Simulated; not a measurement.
# Nd2O2Cl2, r2SCAN: a self-consistent calculation at fixed positions

Program: an electronic-structure code (development build), plane waves with its own PAW datasets. The cell is a known structure type with other elements put in, at an estimated volume. It was generated, and needn't be a real material.

## Input

Lengths are in Å, energies in eV and positions fractional. Keys for the starting density, mixing and convergence are left out.

```yaml
crystal:
  lattice:
    - [4.028976, 0.0, 0.0]
    - [0.0, 4.028976, 0.0]
    - [0.0, 0.0, 6.800288]
  atoms:
    - { symbol: Nd, position: [0.0, 0.5, 0.17] }
    - { symbol: Nd, position: [0.5, 0.0, 0.83] }
    - { symbol: O, position: [0.0, 0.0, 0.0] }
    - { symbol: O, position: [0.5, 0.5, 0.0] }
    - { symbol: Cl, position: [0.0, 0.5, 0.63] }
    - { symbol: Cl, position: [0.5, 0.0, 0.37] }
kpoints:
  mp_grid: { grid: [5, 5, 3], shift: [0.0, 0.0, 0.0] }
magnetization:
  spin_polarized: false
scf:
  occupations: { method: fermi_dirac }
  lower_state_search: standard
hamiltonian:
  pseudopotentials: { kind: paw }
  xc: r2scan
basis:
  ecutwfc: 500
```

## Result

- Free energy: -18003.8582 eV per cell, -3000.6430 eV per atom (its zero depends on the PAW datasets)
- Energy extrapolated to zero smearing: -18003.4896 eV per cell
- Valence electrons: 54
- k-points at the start of the run: 38 (the crystal's symmetry wasn't imposed)
- Spin: not polarised

Electrons near each atom are the smooth valence density's integral over a sphere (radii in Å: Nd 1.40, O 0.95, Cl 1.28). The spheres may overlap, only waves up to 11 Å⁻¹ are summed, and the values aren't ionic charges.

| Atom | Electrons |
|---|---|
| Nd 1 | 11.52 |
| Nd 2 | 11.52 |
| O 3 | 5.75 |
| O 4 | 5.75 |
| Cl 5 | 6.26 |
| Cl 6 | 6.26 |

Long-wave Fourier components of the smooth valence density, as its integral over the cell times exp(-iG·r), in electrons:

| h k l | d, Å | Re | Im |
|---|---|---|---|
| 0 0 1 | 6.800 | 14.3 | 0.00 |
| 0 1 1 | 3.466 | 0.00 | 7.25 |
| 0 1 -1 | 3.466 | 0.00 | -7.25 |
| 1 0 1 | 3.466 | 0.00 | -7.25 |
| 1 0 -1 | 3.466 | 0.00 | 7.25 |
| 0 0 2 | 3.400 | 1.28 | 0.00 |
| 1 1 0 | 2.849 | -9.93 | 0.00 |
| 1 -1 0 | 2.849 | -9.96 | 0.00 |
| 1 1 1 | 2.628 | 6.97 | 0.00 |
| 1 1 -1 | 2.628 | 6.97 | 0.00 |
| 1 -1 1 | 2.628 | 6.95 | 0.00 |
| 1 -1 -1 | 2.628 | 6.95 | 0.00 |
| 0 1 2 | 2.599 | 0.00 | 14.6 |
| 0 1 -2 | 2.599 | 0.00 | -14.6 |

This state isn't known to be the ground state.
